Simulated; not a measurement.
# EuPr, PBE: a self-consistent calculation at fixed positions

Program: an electronic-structure code (development build), plane waves with its own PAW datasets. The cell is disordered. It was generated, and needn't be a real material.

## Input

Lengths are in Å, energies in eV and positions fractional. Keys for the starting density, mixing and convergence are left out.

```yaml
crystal:
  lattice:
    - [4.42947, 0.65108, 0.63722]
    - [-0.085586, 3.730755, -0.017819]
    - [-0.8779, 0.713475, 4.419392]
  atoms:
    - { symbol: Eu, position: [0.476836, 0.539331, 0.262918] }
    - { symbol: Pr, position: [0.026506, 0.144386, 0.768038] }
kpoints:
  mp_grid: { grid: [4, 5, 4], shift: [0.5, 0.0, 0.5] }
magnetization:
  spin_polarized: false
scf:
  occupations: { method: fermi_dirac }
  lower_state_search: "off"
hamiltonian:
  pseudopotentials: { kind: paw }
  xc: pbe
basis:
  ecutwfc: 420
```

## Result

- Free energy: -15693.2817 eV per cell, -7846.6408 eV per atom (its zero depends on the PAW datasets)
- Energy extrapolated to zero smearing: -15692.6543 eV per cell
- Valence electrons: 30
- k-points at the start of the run: 40
- Spin: not polarised

Electrons near each atom are the smooth valence density's integral over a sphere (radii in Å: Eu 1.40, Pr 1.40). The spheres may overlap, only waves up to 11 Å⁻¹ are summed, and the values aren't ionic charges.

| Atom | Electrons |
|---|---|
| Eu 1 | 14.76 |
| Pr 2 | 10.43 |

Long-wave Fourier components of the smooth valence density, as its integral over the cell times exp(-iG·r), in electrons:

| h k l | d, Å | Re | Im |
|---|---|---|---|
| 0 0 1 | 4.500 | -0.06 | -4.14 |
| 1 0 0 | 4.484 | -4.11 | -3.28 |
| 0 1 0 | 3.656 | -6.50 | -2.79 |
| 1 0 -1 | 3.258 | 1.98 | -16.2 |
| 1 0 1 | 3.101 | 0.97 | 15.3 |
| 0 1 1 | 3.092 | 8.09 | 12.3 |
| 1 1 0 | 3.028 | 12.3 | -5.91 |
| 1 -1 0 | 2.672 | 11.4 | 6.45 |
| 0 1 -1 | 2.638 | -4.66 | -11.6 |
| 1 1 1 | 2.638 | 2.69 | -6.63 |
| 1 -1 -1 | 2.462 | -0.53 | 4.37 |
| 1 1 -1 | 2.404 | -3.03 | 5.46 |
| 0 0 2 | 2.250 | -10.4 | 1.92 |
| 2 0 0 | 2.242 | 10.0 | 0.91 |

This state isn't known to be the ground state.
